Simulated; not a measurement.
# BrGe, r2SCAN with spin-orbit coupling: a self-consistent calculation at fixed positions

Program: an electronic-structure code (development build), plane waves with its own PAW datasets. The cell is a known structure type with other elements put in, then strained and with its atoms displaced. It was generated, and needn't be a real material.

## Input

Lengths are in Å, energies in eV and positions fractional. Keys for the starting density, mixing and convergence are left out.

```yaml
crystal:
  lattice:
    - [-0.021174, 2.835063, 2.895155]
    - [2.799391, -0.017525, 2.891505]
    - [2.787773, 2.819797, -0.005907]
  atoms:
    - { symbol: Br, position: [0.002809, 0.008105, 0.001149] }
    - { symbol: Ge, position: [0.489123, 0.505199, 0.502014] }
kpoints:
  mp_grid: { grid: [5, 6, 6], shift: [0.5, 0.0, 0.0] }
magnetization:
  noncollinear: true
  spin_orbit: true
scf:
  occupations: { method: cold, width: 0.0117 }
hamiltonian:
  pseudopotentials: { kind: paw_fr }
  xc: r2scan
basis:
  ecutwfc: 500
```

## Result

- Free energy: -7088.5928 eV per cell, -3544.2964 eV per atom (its zero depends on the PAW datasets)
- Energy extrapolated to zero smearing: -7088.5928 eV per cell
- Valence electrons: 21
- k-points at the start of the run: 92
- Spin: spinor wavefunctions, with every site's spin moment under 0.01 μB

Electrons near each atom are the smooth valence density's integral over a sphere (radii in Å: Br 1.40, Ge 1.40). The spheres may overlap, only waves up to 11 Å⁻¹ are summed, and the values aren't ionic charges.

| Atom | Electrons |
|---|---|
| Br 1 | 6.05 |
| Ge 2 | 12.54 |

Long-wave Fourier components of the smooth valence density, as its integral over the cell times exp(-iG·r), in electrons:

| h k l | d, Å | Re | Im |
|---|---|---|---|
| 1 0 0 | 3.301 | -6.78 | -0.74 |
| 0 1 0 | 3.295 | -6.79 | 0.16 |
| 0 0 1 | 3.276 | -6.79 | 0.10 |
| 1 1 1 | 3.267 | -6.79 | -0.47 |
| 1 1 0 | 2.896 | 12.0 | 0.15 |
| 1 0 1 | 2.836 | 11.8 | 0.45 |
| 0 1 1 | 2.804 | 11.7 | -0.56 |
| 0 1 -1 | 2.027 | 8.20 | -0.18 |
| 2 1 1 | 2.026 | 8.16 | 0.59 |
| 1 0 -1 | 2.018 | 8.14 | 0.58 |
| 1 2 1 | 2.011 | 8.11 | -0.17 |
| 1 -1 0 | 2.006 | 8.08 | 0.76 |
| 1 1 2 | 1.982 | 7.98 | 0.01 |
| 2 1 0 | 1.741 | -6.23 | -0.70 |

A later search on this cell and these settings reached a lower state, so the state above isn't the ground state.
